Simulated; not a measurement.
# LaIn3, PBE: a self-consistent calculation at fixed positions

Program: an electronic-structure code (development build), plane waves with its own PAW datasets. The cell is a known structure type with other elements put in, then strained and with its atoms displaced. It was generated, and needn't be a real material.

## Input

Lengths are in Å, energies in eV and positions fractional. Keys for the starting density, mixing and convergence are left out.

```yaml
crystal:
  lattice:
    - [4.575579, -0.042583, -0.003841]
    - [-0.042583, 4.610903, 0.060522]
    - [-0.003841, 0.060522, 4.557493]
  atoms:
    - { symbol: La, position: [0.978672, 0.997185, 0.995112] }
    - { symbol: In, position: [0.051978, 0.515176, 0.488913] }
    - { symbol: In, position: [0.449696, 0.999199, 0.536081] }
    - { symbol: In, position: [0.561601, 0.527873, 0.996508] }
kpoints:
  mp_grid: { grid: [4, 4, 4], shift: [0.5, 0.5, 0.0] }
magnetization:
  spin_polarized: false
scf:
  occupations: { method: fermi_dirac }
  lower_state_search: "off"
hamiltonian:
  pseudopotentials: { kind: paw }
  xc: pbe
basis:
  ecutwfc: 420
```

## Result

- Free energy: -23044.5311 eV per cell, -5761.1328 eV per atom (its zero depends on the PAW datasets)
- Energy extrapolated to zero smearing: -23044.5011 eV per cell
- Valence electrons: 50
- k-points at the start of the run: 32
- Spin: not polarised

Electrons near each atom are the smooth valence density's integral over a sphere (radii in Å: La 1.40, In 1.40). The spheres may overlap, only waves up to 11 Å⁻¹ are summed, and the values aren't ionic charges.

| Atom | Electrons |
|---|---|
| La 1 | 8.41 |
| In 2 | 11.56 |
| In 3 | 11.59 |
| In 4 | 11.58 |

Long-wave Fourier components of the smooth valence density, as its integral over the cell times exp(-iG·r), in electrons:

| h k l | d, Å | Re | Im |
|---|---|---|---|
| 0 1 0 | 4.609 | -2.90 | 2.89 |
| 1 0 0 | 4.575 | -2.48 | -1.60 |
| 0 0 1 | 4.556 | -2.85 | 1.98 |
| 0 1 1 | 3.284 | -3.28 | 3.08 |
| 1 -1 0 | 3.277 | -3.17 | -1.83 |
| 1 0 -1 | 3.231 | -3.47 | 10.9 |
| 1 0 1 | 3.226 | -2.89 | 6.37 |
| 1 1 0 | 3.217 | -3.78 | -2.85 |
| 0 1 -1 | 3.198 | -3.35 | -1.64 |
| 1 -1 -1 | 2.686 | 22.1 | 0.16 |
| 1 1 1 | 2.650 | 21.7 | -4.58 |
| 1 -1 1 | 2.636 | 22.7 | -1.32 |
| 1 1 -1 | 2.607 | 19.8 | -2.95 |
| 0 2 0 | 2.304 | 18.8 | -2.90 |

This state isn't known to be the ground state.
